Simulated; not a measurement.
# Ca2In2Bi2, a composed functional: a self-consistent calculation at fixed positions

Program: an electronic-structure code (development build), plane waves with its own PAW datasets. The cell is a known structure type with other elements put in, then strained and with its atoms displaced. It was generated, and needn't be a real material.

## Input

Lengths are in Å, energies in eV and positions fractional. Keys for the starting density, mixing and convergence are left out.

```yaml
crystal:
  lattice:
    - [4.881479, -0.005441, 0.074437]
    - [-2.445452, 4.147472, -0.066686]
    - [0.136231, -0.062274, 8.937487]
  atoms:
    - { symbol: Ca, position: [0.972122, 0.994941, 0.022471] }
    - { symbol: Ca, position: [0.070997, 0.011849, 0.491067] }
    - { symbol: In, position: [0.361091, 0.668283, 0.748781] }
    - { symbol: In, position: [0.652033, 0.315564, 0.238771] }
    - { symbol: Bi, position: [0.339384, 0.668669, 0.233213] }
    - { symbol: Bi, position: [0.661915, 0.309129, 0.751764] }
kpoints:
  mp_grid: { grid: [4, 4, 2], shift: [0.0, 0.5, 0.5] }
magnetization:
  spin_polarized: false
scf:
  occupations: { method: fermi_dirac }
  lower_state_search: "off"
hamiltonian:
  pseudopotentials: { kind: paw }
  xc: { exchange: { pbe: 0.38, rpw86: 0.62 }, correlation: lyp }
basis:
  ecutwfc: 420
```

## Result

- Free energy: -39775.3553 eV per cell, -6629.2259 eV per atom (its zero depends on the PAW datasets)
- Energy extrapolated to zero smearing: -39775.2721 eV per cell
- Valence electrons: 76
- k-points at the start of the run: 16
- Spin: not polarised

Electrons near each atom are the smooth valence density's integral over a sphere (radii in Å: Ca 1.40, In 1.40, Bi 1.40). The spheres may overlap, only waves up to 11 Å⁻¹ are summed, and the values aren't ionic charges.

| Atom | Electrons |
|---|---|
| Ca 1 | 8.44 |
| Ca 2 | 8.39 |
| In 3 | 11.65 |
| In 4 | 11.70 |
| Bi 5 | 13.08 |
| Bi 6 | 13.03 |

Long-wave Fourier components of the smooth valence density, as its integral over the cell times exp(-iG·r), in electrons:

| h k l | d, Å | Re | Im |
|---|---|---|---|
| 0 0 1 | 8.934 | 2.30 | -1.72 |
| 0 0 2 | 4.467 | -27.1 | -4.83 |
| 1 -1 0 | 4.209 | -6.33 | 0.07 |
| 1 0 0 | 4.202 | -9.74 | -1.28 |
| 0 1 0 | 4.144 | -3.62 | -1.39 |
| 1 -1 1 | 3.857 | -0.28 | 2.59 |
| 1 0 1 | 3.830 | -2.78 | 2.04 |
| 0 1 -1 | 3.780 | -2.32 | 1.80 |
| 1 0 -1 | 3.774 | 1.91 | 5.65 |
| 1 -1 -1 | 3.759 | -0.72 | 4.59 |
| 0 1 1 | 3.740 | 0.73 | -0.09 |
| 1 -1 2 | 3.116 | 27.6 | -2.15 |
| 1 0 2 | 3.090 | 28.2 | -1.49 |
| 0 1 -2 | 3.060 | 23.8 | 0.37 |

This state isn't known to be the ground state.
